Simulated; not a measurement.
# BeF, r2SCAN0: a self-consistent calculation at fixed positions

Program: an electronic-structure code (development build), plane waves with its own PAW datasets. The cell is a known structure type with other elements put in, at an estimated volume. It was generated, and needn't be a real material.

## Input

Lengths are in Å, energies in eV and positions fractional. Keys for the starting density, mixing and convergence are left out.

```yaml
crystal:
  lattice:
    - [0.0, 2.122926, 2.122926]
    - [2.122926, 0.0, 2.122926]
    - [2.122926, 2.122926, 0.0]
  atoms:
    - { symbol: Be, position: [0.0, 0.0, 0.0] }
    - { symbol: F, position: [0.25, 0.25, 0.25] }
kpoints:
  mp_grid: { grid: [5, 5, 5], shift: [0, 0, 0] }
magnetization:
  spin_polarized: false
scf:
  occupations: { method: fermi_dirac }
hamiltonian:
  pseudopotentials: { kind: paw }
  xc: r2scan0
basis:
  ecutwfc: 500
```

## Result

The hybrid ran on the mesh above. Its free energy and density were then corrected to a 7×7×7 mesh, by adding the change that an r2SCAN run showed between the two meshes.

- Free energy: -901.4254 eV per cell, -450.7127 eV per atom (its zero depends on the PAW datasets)
- Valence electrons: 9
- k-points at the start of the run: 10
- Spin: not polarised

Electrons near each atom are the smooth valence density's integral over a sphere (radii in Å: Be 1.31, F 0.96). The spheres may overlap, only waves up to 11 Å⁻¹ are summed, and the values aren't ionic charges.

| Atom | Electrons |
|---|---|
| Be 1 | 2.24 |
| F 2 | 6.80 |

Long-wave Fourier components of the smooth valence density, as its integral over the cell times exp(-iG·r), in electrons:

| h k l | d, Å | Re | Im |
|---|---|---|---|
| 0 0 1 | 2.451 | 0.16 | -4.74 |
| 0 1 0 | 2.451 | 0.16 | -4.74 |
| 1 0 0 | 2.451 | 0.16 | -4.74 |
| 1 1 1 | 2.451 | 0.16 | 4.74 |
| 0 1 1 | 2.123 | -4.22 | 0.00 |
| 1 0 1 | 2.123 | -4.22 | 0.00 |
| 1 1 0 | 2.123 | -4.22 | 0.00 |
| 0 1 -1 | 1.501 | 2.64 | 0.00 |
| 1 0 -1 | 1.501 | 2.64 | 0.00 |
| 1 1 2 | 1.501 | 2.64 | 0.00 |
| 1 2 1 | 1.501 | 2.64 | 0.00 |
| 1 -1 0 | 1.501 | 2.64 | 0.00 |
| 2 1 1 | 1.501 | 2.64 | 0.00 |
| 1 1 -1 | 1.280 | -0.06 | -1.93 |

This state isn't known to be the ground state.
